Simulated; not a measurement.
# Sr2Mg2, r2SCAN: a self-consistent calculation at fixed positions

Program: an electronic-structure code (development build), plane waves with its own PAW datasets. The cell is a slab in vacuum. It was generated, and needn't be a real material.

## Input

Lengths are in Å, energies in eV and positions fractional. Keys for the starting density, mixing and convergence are left out.

```yaml
crystal:
  lattice:
    - [3.792526, 0.0, 0.0]
    - [0.044704, -3.961662, 0.0]
    - [0.0, 0.0, 22.62955786]
  atoms:
    - { symbol: Sr, position: [0.498889, 0.486769, 0.46817036] }
    - { symbol: Sr, position: [0.497579, 0.522455, 0.62438506] }
    - { symbol: Mg, position: [0.000385, 0.112488, 0.37561494] }
    - { symbol: Mg, position: [0.998035, 0.9365, 0.54225106] }
kpoints:
  mp_grid: { grid: [5, 5, 1], shift: [0.0, 0.5, 0.0] }
magnetization:
  spin_polarized: false
scf:
  occupations: { method: fermi_dirac }
  lower_state_search: "off"
hamiltonian:
  pseudopotentials: { kind: paw }
  xc: r2scan
efield:
  axis: 3
  dipole_correction: true
basis:
  ecutwfc: 500
```

## Result

- Free energy: -10961.0279 eV per cell, -2740.2570 eV per atom (its zero depends on the PAW datasets)
- Energy extrapolated to zero smearing: -10960.9617 eV per cell
- Valence electrons: 40
- k-points at the start of the run: 13
- Spin: not polarised

Electrons near each atom are the smooth valence density's integral over a sphere (radii in Å: Sr 1.40, Mg 1.40). The spheres may overlap, only waves up to 11 Å⁻¹ are summed, and the values aren't ionic charges.

| Atom | Electrons |
|---|---|
| Sr 1 | 8.14 |
| Sr 2 | 8.06 |
| Mg 3 | 8.74 |
| Mg 4 | 9.02 |

Long-wave Fourier components of the smooth valence density, as its integral over the cell times exp(-iG·r), in electrons:

| h k l | d, Å | Re | Im |
|---|---|---|---|
| 0 0 1 | 22.630 | -33.2 | 0.58 |
| 0 0 2 | 11.315 | 17.1 | -0.93 |
| 0 0 3 | 7.543 | -1.23 | 1.38 |
| 0 0 4 | 5.657 | -6.80 | -2.33 |
| 0 0 5 | 4.526 | 5.35 | 3.59 |
| 0 1 0 | 3.962 | 1.37 | -1.67 |
| 0 1 1 | 3.902 | -6.30 | -4.54 |
| 0 1 -1 | 3.902 | 3.77 | 5.62 |
| 1 0 0 | 3.792 | 4.01 | -0.05 |
| 0 0 6 | 3.772 | 1.45 | -4.37 |
| 1 0 1 | 3.740 | -3.31 | -6.07 |
| 1 0 -1 | 3.740 | -3.34 | 6.11 |
| 0 1 2 | 3.739 | 8.39 | 7.67 |
| 0 1 -2 | 3.739 | -6.63 | -3.44 |

This state isn't known to be the ground state.
